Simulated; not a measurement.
# Pb4S4Mg2Mo2N4, PBE: a self-consistent calculation at fixed positions

Program: an electronic-structure code (development build), plane waves with its own PAW datasets. The cell is a stack of two films. It was generated, and needn't be a real material.

## Input

Lengths are in Å, energies in eV and positions fractional. Keys for the starting density, mixing and convergence are left out.

```yaml
crystal:
  lattice:
    - [3.602801, 0.074874, -0.208334]
    - [-1.86624, -3.21571, 0.160633]
    - [-1.569834, -0.491304, 26.765188]
  atoms:
    - { symbol: Pb, position: [0.002577, 0.052803, 0.133376] }
    - { symbol: Pb, position: [0.711081, 0.406584, 0.311709] }
    - { symbol: Pb, position: [0.381501, 0.751996, 0.488605] }
    - { symbol: Pb, position: [0.040376, 0.073399, 0.669323] }
    - { symbol: S, position: [0.689214, 0.400101, 0.043594] }
    - { symbol: S, position: [0.364995, 0.737982, 0.227488] }
    - { symbol: S, position: [0.008313, 0.026796, 0.403821] }
    - { symbol: S, position: [0.71111, 0.402151, 0.580081] }
    - { symbol: Mg, position: [0.704181, 0.021017, 0.755072] }
    - { symbol: Mg, position: [0.699637, 0.067983, 0.882039] }
    - { symbol: Mo, position: [0.384114, 0.372046, 0.946327] }
    - { symbol: Mo, position: [0.061549, 0.71123, 0.814599] }
    - { symbol: "N", position: [0.380085, 0.361941, 0.788099] }
    - { symbol: "N", position: [0.040472, 0.694877, 0.917729] }
    - { symbol: "N", position: [0.413547, 0.392364, 0.846139] }
    - { symbol: "N", position: [0.045661, 0.712828, 0.979621] }
kpoints:
  mp_grid: { grid: [6, 6, 1], shift: [0.0, 0.5, 0.5] }
magnetization:
  spin_polarized: false
scf:
  occupations: { method: fermi_dirac }
  lower_state_search: "off"
hamiltonian:
  pseudopotentials: { kind: paw }
  xc: pbe
basis:
  ecutwfc: 420
```

## Result

- Free energy: -66521.0441 eV per cell, -4157.5653 eV per atom (its zero depends on the PAW datasets)
- Energy extrapolated to zero smearing: -66520.8460 eV per cell
- Valence electrons: 148
- k-points at the start of the run: 18
- Spin: not polarised

Electrons near each atom are the smooth valence density's integral over a sphere (radii in Å: Pb 1.40, S 1.32, Mg 1.40, Mo 1.40, N 1.02). The spheres may overlap, only waves up to 11 Å⁻¹ are summed, and the values aren't ionic charges.

| Atom | Electrons |
|---|---|
| Pb 1 | 11.82 |
| Pb 2 | 11.82 |
| Pb 3 | 11.83 |
| Pb 4 | 11.95 |
| S 5 | 5.10 |
| S 6 | 5.06 |
| S 7 | 5.08 |
| S 8 | 5.03 |
| Mg 9 | 9.44 |
| Mg 10 | 9.69 |
| Mo 11 | 12.73 |
| Mo 12 | 13.04 |
| N 13 | 5.02 |
| N 14 | 4.92 |
| N 15 | 5.00 |
| N 16 | 4.73 |

Long-wave Fourier components of the smooth valence density, as its integral over the cell times exp(-iG·r), in electrons:

| h k l | d, Å | Re | Im |
|---|---|---|---|
| 0 0 1 | 26.619 | 19.4 | 26.0 |
| 0 0 2 | 13.310 | -6.75 | 23.2 |
| 0 0 3 | 8.873 | -11.0 | 4.01 |
| 0 0 4 | 6.655 | -1.57 | 1.24 |
| 0 0 5 | 5.324 | -12.6 | 6.77 |
| 0 0 6 | 4.436 | 13.2 | 24.9 |
| 0 0 7 | 3.803 | -7.70 | 4.29 |
| 0 0 8 | 3.327 | -3.62 | -6.02 |
| 1 -1 -1 | 3.195 | 11.3 | -8.19 |
| 0 1 0 | 3.175 | 5.40 | -3.46 |
| 1 -1 0 | 3.172 | 4.78 | -2.58 |
| 1 -1 -2 | 3.171 | -9.32 | 11.5 |
| 0 1 1 | 3.165 | -2.94 | 1.87 |
| 0 1 -1 | 3.141 | -3.76 | -13.6 |

This state isn't known to be the ground state.
